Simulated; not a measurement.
# VBa7F16, PBE +U: a self-consistent calculation at fixed positions

Program: an electronic-structure code (development build), plane waves with its own PAW datasets. The cell is a crystal's, with a point defect. It was generated, and needn't be a real material.

## Input

Lengths are in Å, energies in eV and positions fractional. Keys for the starting density, mixing and convergence are left out.

```yaml
crystal:
  lattice:
    - [0.0, 6.19701004, 6.19701004]
    - [6.19701004, 0.0, 6.19701004]
    - [6.19701004, 6.19701004, 0.0]
  atoms:
    - { symbol: V, position: [0.0, 0.0, 0.0], spin: 3.0 }
    - { symbol: Ba, position: [0.0, 0.0, 0.5] }
    - { symbol: Ba, position: [0.0, 0.5, 0.0] }
    - { symbol: Ba, position: [0.0, 0.5, 0.5] }
    - { symbol: Ba, position: [0.5, 0.0, 0.0] }
    - { symbol: Ba, position: [0.5, 0.0, 0.5] }
    - { symbol: Ba, position: [0.5, 0.5, 0.0] }
    - { symbol: Ba, position: [0.5, 0.5, 0.5] }
    - { symbol: F, position: [0.126903413, 0.126903413, 0.126903413] }
    - { symbol: F, position: [0.126903413, 0.126903413, 0.619289762] }
    - { symbol: F, position: [0.126903413, 0.619289762, 0.126903413] }
    - { symbol: F, position: [0.125, 0.625, 0.625] }
    - { symbol: F, position: [0.619289762, 0.126903413, 0.126903413] }
    - { symbol: F, position: [0.625, 0.125, 0.625] }
    - { symbol: F, position: [0.625, 0.625, 0.125] }
    - { symbol: F, position: [0.625, 0.625, 0.625] }
    - { symbol: F, position: [0.375, 0.375, 0.375] }
    - { symbol: F, position: [0.375, 0.375, 0.875] }
    - { symbol: F, position: [0.375, 0.875, 0.375] }
    - { symbol: F, position: [0.380710238, 0.873096587, 0.873096587] }
    - { symbol: F, position: [0.875, 0.375, 0.375] }
    - { symbol: F, position: [0.873096587, 0.380710238, 0.873096587] }
    - { symbol: F, position: [0.873096587, 0.873096587, 0.380710238] }
    - { symbol: F, position: [0.873096587, 0.873096587, 0.873096587] }
kpoints:
  mp_grid: { grid: [3, 3, 3], shift: [0.0, 0.0, 0.0] }
magnetization:
  spin_polarized: true
scf:
  occupations: { method: fermi_dirac }
hamiltonian:
  pseudopotentials: { kind: paw }
  xc: pbe
  hubbard:
    projectors: all-electron-ortho-atomic
    sites: [{ species: V, l: d, u_eff: 6.7 }]
basis:
  ecutwfc: 420
```

## Result

- Free energy: -57533.8538 eV per cell, -2397.2439 eV per atom (its zero depends on the PAW datasets)
- Energy extrapolated to zero smearing: -57533.8538 eV per cell
- Valence electrons: 195
- k-points at the start of the run: 14 (the crystal's symmetry wasn't imposed)
- Spin: collinear
- Total spin moment of the cell: about 3.0 μB

Electrons near each atom are the smooth valence density's integral over a sphere (radii in Å: V 1.40, Ba 1.40, F 0.96). The spheres may overlap, only waves up to 11 Å⁻¹ are summed, and the values aren't ionic charges. The spin moments are the program's own, from other spheres that don't overlap.

| Atom | Electrons | Spin moment, μB |
|---|---|---|
| V 1 | 11.09 | 2.71 |
| Ba 2 | 7.37 | 0.00 |
| Ba 3 | 7.37 | 0.00 |
| Ba 4 | 7.37 | 0.00 |
| Ba 5 | 7.37 | 0.00 |
| Ba 6 | 7.37 | 0.00 |
| Ba 7 | 7.37 | 0.00 |
| Ba 8 | 7.37 | 0.00 |
| F 9 | 6.68 | 0.00 |
| F 10 | 6.68 | 0.00 |
| F 11 | 6.69 | 0.00 |
| F 12 | 6.70 | 0.00 |
| F 13 | 6.68 | 0.00 |
| F 14 | 6.70 | 0.00 |
| F 15 | 6.70 | 0.00 |
| F 16 | 6.70 | 0.00 |
| F 17 | 6.70 | 0.00 |
| F 18 | 6.70 | 0.00 |
| F 19 | 6.70 | 0.00 |
| F 20 | 6.68 | 0.00 |
| F 21 | 6.70 | 0.00 |
| F 22 | 6.69 | 0.00 |
| F 23 | 6.68 | 0.00 |
| F 24 | 6.68 | 0.00 |

Eigenvalues of the Hubbard occupation matrices (spin up; spin down):

- V 1 3d: 0.03 0.03 1.00 1.00 1.00; 0.01 0.01 0.02 0.02 0.02

Long-wave Fourier components of the smooth valence density, as its integral over the cell times exp(-iG·r), in electrons:

| h k l | d, Å | Re | Im |
|---|---|---|---|
| 0 0 1 | 7.156 | 2.83 | 0.00 |
| 0 1 0 | 7.156 | 2.81 | 0.00 |
| 1 0 0 | 7.156 | 2.83 | 0.00 |
| 1 1 1 | 7.156 | 2.83 | 0.00 |
| 0 1 1 | 6.197 | 2.39 | 0.00 |
| 1 0 1 | 6.197 | 2.39 | 0.00 |
| 1 1 0 | 6.197 | 2.39 | 0.00 |
| 0 1 -1 | 4.382 | 4.14 | 0.00 |
| 1 0 -1 | 4.382 | 4.16 | 0.00 |
| 1 1 2 | 4.382 | 4.16 | 0.00 |
| 1 2 1 | 4.382 | 4.14 | 0.00 |
| 1 -1 0 | 4.382 | 4.14 | 0.00 |
| 2 1 1 | 4.382 | 4.16 | 0.00 |
| 0 1 2 | 3.737 | 4.25 | 0.00 |

This state isn't known to be the ground state.
